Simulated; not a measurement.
# Nd2In6Cr2, PBE +U: a self-consistent calculation at fixed positions

Program: an electronic-structure code (development build), plane waves with its own PAW datasets. The cell is a known structure type with other elements put in, then strained and with its atoms displaced. It was generated, and needn't be a real material.

## Input

Lengths are in Å, energies in eV and positions fractional. Keys for the starting density, mixing and convergence are left out.

```yaml
crystal:
  lattice:
    - [6.639806, 0.005604, 0.238068]
    - [-3.31505, 5.912426, -0.118084]
    - [0.221165, 0.001019, 5.96313]
  atoms:
    - { symbol: Nd, position: [0.331469, 0.668598, 0.757561], spin: 3.0 }
    - { symbol: Nd, position: [0.666557, 0.329178, 0.25434], spin: -3.0 }
    - { symbol: In, position: [0.190739, 0.383192, 0.250371] }
    - { symbol: In, position: [0.809614, 0.202314, 0.753571] }
    - { symbol: In, position: [0.607459, 0.801081, 0.24995] }
    - { symbol: In, position: [0.804984, 0.613569, 0.744435] }
    - { symbol: In, position: [0.1999, 0.801411, 0.244474] }
    - { symbol: In, position: [0.382018, 0.193682, 0.750537] }
    - { symbol: Cr, position: [0.004915, 0.008247, 0.993901], spin: 3.0 }
    - { symbol: Cr, position: [0.999753, 0.006914, 0.494714], spin: -3.0 }
kpoints:
  mp_grid: { grid: [3, 3, 3], shift: [0.5, 0.0, 0.5] }
magnetization:
  spin_polarized: true
scf:
  occupations: { method: fermi_dirac }
hamiltonian:
  pseudopotentials: { kind: paw }
  xc: pbe
  hubbard:
    projectors: all-electron-ortho-atomic
    sites:
      - { species: Cr, l: d, u_eff: 2.98 }
      - { species: Nd, l: f, u_eff: 4.73 }
basis:
  ecutwfc: 420
```

## Result

- Free energy: -55000.5436 eV per cell, -5500.0544 eV per atom (its zero depends on the PAW datasets)
- Energy extrapolated to zero smearing: -55000.4618 eV per cell
- Valence electrons: 134
- k-points at the start of the run: 14
- Spin: collinear
- Total spin moment of the cell: about -0.1 μB

Electrons near each atom are the smooth valence density's integral over a sphere (radii in Å: Nd 1.40, In 1.40, Cr 1.40). The spheres may overlap, only waves up to 11 Å⁻¹ are summed, and the values aren't ionic charges. The spin moments are the program's own, from other spheres that don't overlap.

| Atom | Electrons | Spin moment, μB |
|---|---|---|
| Nd 1 | 11.46 | 3.10 |
| Nd 2 | 11.45 | -3.12 |
| In 3 | 11.65 | 0.00 |
| In 4 | 11.64 | -0.01 |
| In 5 | 11.64 | 0.00 |
| In 6 | 11.60 | 0.00 |
| In 7 | 11.64 | 0.00 |
| In 8 | 11.65 | 0.00 |
| Cr 9 | 13.25 | 3.66 |
| Cr 10 | 13.23 | -3.74 |

Long-wave Fourier components of the smooth valence density, as its integral over the cell times exp(-iG·r), in electrons:

| h k l | d, Å | Re | Im |
|---|---|---|---|
| 0 0 1 | 5.951 | 0.49 | 0.05 |
| 0 1 0 | 5.915 | 11.7 | -1.39 |
| 1 0 0 | 5.785 | 12.3 | -1.10 |
| 1 -1 0 | 5.777 | 11.7 | 1.30 |
| 1 0 1 | 4.287 | -7.84 | -0.53 |
| 1 -1 1 | 4.283 | 8.03 | 1.17 |
| 0 1 1 | 4.196 | 8.19 | 0.29 |
| 0 1 -1 | 4.195 | -7.49 | 0.47 |
| 1 0 -1 | 4.022 | 7.76 | -2.20 |
| 1 -1 -1 | 4.020 | -9.30 | -0.13 |
| 1 1 0 | 3.391 | 22.6 | -2.84 |
| 1 -2 0 | 3.386 | 23.1 | 1.71 |
| 2 -1 0 | 3.313 | 22.6 | 0.66 |
| 1 1 1 | 2.995 | 0.95 | -0.45 |

This state isn't known to be the ground state. An open f shell has many self-consistent states, and a run often ends in a higher one.
